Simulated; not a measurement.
# O6La2Mo, PBE: a self-consistent calculation at fixed positions

Program: an electronic-structure code (development build), plane waves with its own PAW datasets. The cell is disordered. It was generated, and needn't be a real material.

## Input

Lengths are in Å, energies in eV and positions fractional. Keys for the starting density, mixing and convergence are left out.

```yaml
crystal:
  lattice:
    - [5.047034, -0.360737, -0.820982]
    - [0.567008, 5.658694, -0.43393]
    - [0.89324, 0.244168, 5.043281]
  atoms:
    - { symbol: O, position: [0.50379, 0.973199, 0.274846] }
    - { symbol: O, position: [0.253329, 0.181263, 0.181508] }
    - { symbol: O, position: [0.926682, 0.76594, 0.604459] }
    - { symbol: O, position: [0.096925, 0.254919, 0.588468] }
    - { symbol: O, position: [0.106195, 0.583185, 0.917574] }
    - { symbol: O, position: [0.997287, 0.291108, 0.977433] }
    - { symbol: La, position: [0.441894, 0.917593, 0.773041] }
    - { symbol: La, position: [0.617225, 0.464756, 0.303579] }
    - { symbol: Mo, position: [0.942786, 0.911879, 0.166447] }
kpoints:
  mp_grid: { grid: [4, 3, 4], shift: [0.0, 0.0, 0.5] }
magnetization:
  spin_polarized: false
scf:
  occupations: { method: fermi_dirac }
  lower_state_search: "off"
hamiltonian:
  pseudopotentials: { kind: paw }
  xc: pbe
basis:
  ecutwfc: 420
```

## Result

- Free energy: -20850.9484 eV per cell, -2316.7720 eV per atom (its zero depends on the PAW datasets)
- Energy extrapolated to zero smearing: -20850.8034 eV per cell
- Valence electrons: 72
- k-points at the start of the run: 24
- Spin: not polarised

Electrons near each atom are the smooth valence density's integral over a sphere (radii in Å: O 0.95, La 1.40, Mo 1.40). The spheres may overlap, only waves up to 11 Å⁻¹ are summed, and the values aren't ionic charges.

| Atom | Electrons |
|---|---|
| O 1 | 5.54 |
| O 2 | 5.46 |
| O 3 | 5.42 |
| O 4 | 5.33 |
| O 5 | 5.38 |
| O 6 | 5.38 |
| La 7 | 8.14 |
| La 8 | 8.08 |
| Mo 9 | 12.24 |

Long-wave Fourier components of the smooth valence density, as its integral over the cell times exp(-iG·r), in electrons:

| h k l | d, Å | Re | Im |
|---|---|---|---|
| 0 1 0 | 5.699 | 11.0 | 1.67 |
| 0 0 1 | 5.127 | 6.61 | -9.78 |
| 1 0 0 | 5.122 | 11.8 | -3.06 |
| 1 1 0 | 3.888 | -10.6 | -1.84 |
| 0 1 -1 | 3.832 | 5.20 | 4.77 |
| 0 1 1 | 3.791 | -2.49 | -6.66 |
| 1 -1 0 | 3.735 | 5.49 | -1.15 |
| 1 0 1 | 3.644 | 12.0 | 0.22 |
| 1 0 -1 | 3.604 | 1.16 | -7.68 |
| 1 1 1 | 3.100 | 3.36 | -3.70 |
| 1 1 -1 | 3.096 | -1.28 | 7.35 |
| 1 -1 1 | 3.041 | -10.8 | -7.56 |
| 1 -1 -1 | 2.997 | 2.25 | 15.4 |
| 0 2 0 | 2.849 | -0.28 | 9.02 |

This state isn't known to be the ground state.
